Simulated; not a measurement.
# SbCr3O, a composed functional: a self-consistent calculation at fixed positions

Program: an electronic-structure code (development build), plane waves with its own PAW datasets. The cell is a known structure type with other elements put in, then strained and with its atoms displaced. It was generated, and needn't be a real material.

## Input

Lengths are in Å, energies in eV and positions fractional. Keys for the starting density, mixing and convergence are left out.

```yaml
crystal:
  lattice:
    - [4.426038, -0.008517, 0.016784]
    - [-0.008517, 4.419665, 0.035356]
    - [0.016784, 0.035356, 4.346342]
  atoms:
    - { symbol: Sb, position: [0.502022, 0.503106, 0.491457] }
    - { symbol: Cr, position: [0.508421, 0.018225, 0.966131], spin: 3.0 }
    - { symbol: Cr, position: [0.0141, 0.506401, 0.039048], spin: -3.0 }
    - { symbol: Cr, position: [0.003499, 0.97776, 0.467675], spin: 3.0 }
    - { symbol: O, position: [0.981431, 0.96603, 0.028893] }
kpoints:
  mp_grid: { grid: [4, 4, 4], shift: [0, 0, 0] }
magnetization:
  spin_polarized: true
scf:
  occupations: { method: fermi_dirac, width: 0.0393 }
hamiltonian:
  pseudopotentials: { kind: paw }
  xc: { exchange: pbesol, correlation: pbesol, exx: { coeff: 0.358 } }
basis:
  ecutwfc: 420
```

## Result

- Free energy: -17087.5254 eV per cell, -3417.5051 eV per atom (its zero depends on the PAW datasets)
- Energy extrapolated to zero smearing: -17087.5254 eV per cell
- Valence electrons: 63
- k-points at the start of the run: 36
- Spin: collinear
- Total spin moment of the cell: about 4.8 μB

Electrons near each atom are the smooth valence density's integral over a sphere (radii in Å: Sb 1.40, Cr 1.40, O 0.95). The spheres may overlap, only waves up to 11 Å⁻¹ are summed, and the values aren't ionic charges. The spin moments are the program's own, from other spheres that don't overlap.

| Atom | Electrons | Spin moment, μB |
|---|---|---|
| Sb 1 | 13.21 | -0.07 |
| Cr 2 | 13.10 | 3.50 |
| Cr 3 | 13.00 | -3.05 |
| Cr 4 | 13.22 | 3.07 |
| O 5 | 5.76 | -0.02 |

Long-wave Fourier components of the smooth valence density, as its integral over the cell times exp(-iG·r), in electrons:

| h k l | d, Å | Re | Im |
|---|---|---|---|
| 1 0 0 | 4.426 | 4.86 | 0.11 |
| 0 1 0 | 4.419 | 4.83 | 2.09 |
| 0 0 1 | 4.346 | 4.62 | -4.23 |
| 1 -1 0 | 3.133 | 3.96 | -2.09 |
| 0 1 1 | 3.124 | 5.16 | 0.89 |
| 1 1 0 | 3.121 | 3.96 | 5.22 |
| 1 0 1 | 3.113 | 3.65 | -6.39 |
| 1 0 -1 | 3.089 | 4.15 | 6.97 |
| 0 1 -1 | 3.074 | 3.49 | -3.32 |
| 1 1 1 | 2.555 | -27.9 | 0.46 |
| 1 -1 -1 | 2.549 | -28.0 | 3.34 |
| 1 -1 1 | 2.534 | -28.1 | -1.81 |
| 1 1 -1 | 2.515 | -28.3 | 5.49 |
| 2 0 0 | 2.213 | 32.0 | -1.79 |

This state isn't known to be the ground state.
